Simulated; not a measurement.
# GeBaAu2Se4, PBE: a self-consistent calculation at fixed positions

Program: an electronic-structure code (development build), plane waves with its own PAW datasets. The cell is a known structure type with other elements put in, then strained and with its atoms displaced. It was generated, and needn't be a real material.

## Input

Lengths are in Å, energies in eV and positions fractional. Keys for the starting density, mixing and convergence are left out.

```yaml
crystal:
  lattice:
    - [-3.595959, 3.672447, 4.110489]
    - [3.524793, -3.622121, 4.005338]
    - [3.5855, 3.611957, -4.0662]
  atoms:
    - { symbol: Ge, position: [0.499827, 0.505318, 0.045771] }
    - { symbol: Ba, position: [0.022035, 0.998291, 0.00141] }
    - { symbol: Au, position: [0.689652, 0.198313, 0.431655] }
    - { symbol: Au, position: [0.271908, 0.803945, 0.536462] }
    - { symbol: Se, position: [0.893225, 0.886537, 0.426194] }
    - { symbol: Se, position: [0.442305, 0.432058, 0.648286] }
    - { symbol: Se, position: [0.140984, 0.551252, 0.010933] }
    - { symbol: Se, position: [0.557765, 0.097161, 0.969842] }
kpoints:
  mp_grid: { grid: [4, 4, 4], shift: [0.0, 0.5, 0.0] }
magnetization:
  spin_polarized: false
scf:
  occupations: { method: fermi_dirac, width: 0.0563 }
  lower_state_search: "off"
hamiltonian:
  pseudopotentials: { kind: paw }
  xc: pbe
basis:
  ecutwfc: 420
```

## Result

- Free energy: -58423.0449 eV per cell, -7302.8806 eV per atom (its zero depends on the PAW datasets)
- Energy extrapolated to zero smearing: -58423.0411 eV per cell
- Valence electrons: 126
- k-points at the start of the run: 32
- Spin: not polarised

Electrons near each atom are the smooth valence density's integral over a sphere (radii in Å: Ge 1.40, Ba 1.40, Au 1.40, Se 1.40). The spheres may overlap, only waves up to 11 Å⁻¹ are summed, and the values aren't ionic charges.

| Atom | Electrons |
|---|---|
| Ge 1 | 13.01 |
| Ba 2 | 7.34 |
| Au 3 | 17.76 |
| Au 4 | 17.92 |
| Se 5 | 15.08 |
| Se 6 | 15.04 |
| Se 7 | 15.01 |
| Se 8 | 15.27 |

Long-wave Fourier components of the smooth valence density, as its integral over the cell times exp(-iG·r), in electrons:

| h k l | d, Å | Re | Im |
|---|---|---|---|
| 1 0 0 | 5.454 | -20.0 | -4.08 |
| 1 0 -1 | 5.394 | -19.4 | 3.36 |
| 0 1 -1 | 5.388 | -19.5 | 0.87 |
| 0 1 0 | 5.302 | 1.16 | 0.16 |
| 1 -1 0 | 5.095 | -10.6 | -2.04 |
| 0 0 1 | 5.081 | -5.34 | 0.13 |
| 1 1 -1 | 4.057 | -28.0 | 2.24 |
| 1 -1 1 | 3.642 | 1.75 | 9.88 |
| 1 -1 -1 | 3.555 | -1.98 | 5.00 |
| 2 0 -1 | 3.207 | 36.3 | -35.0 |
| 1 1 -2 | 3.176 | 28.8 | 33.6 |
| 1 1 0 | 3.164 | 33.5 | 40.3 |
| 0 2 -1 | 3.142 | 43.2 | -37.6 |
| 2 -1 0 | 3.033 | 5.87 | 12.7 |

This state isn't known to be the ground state.
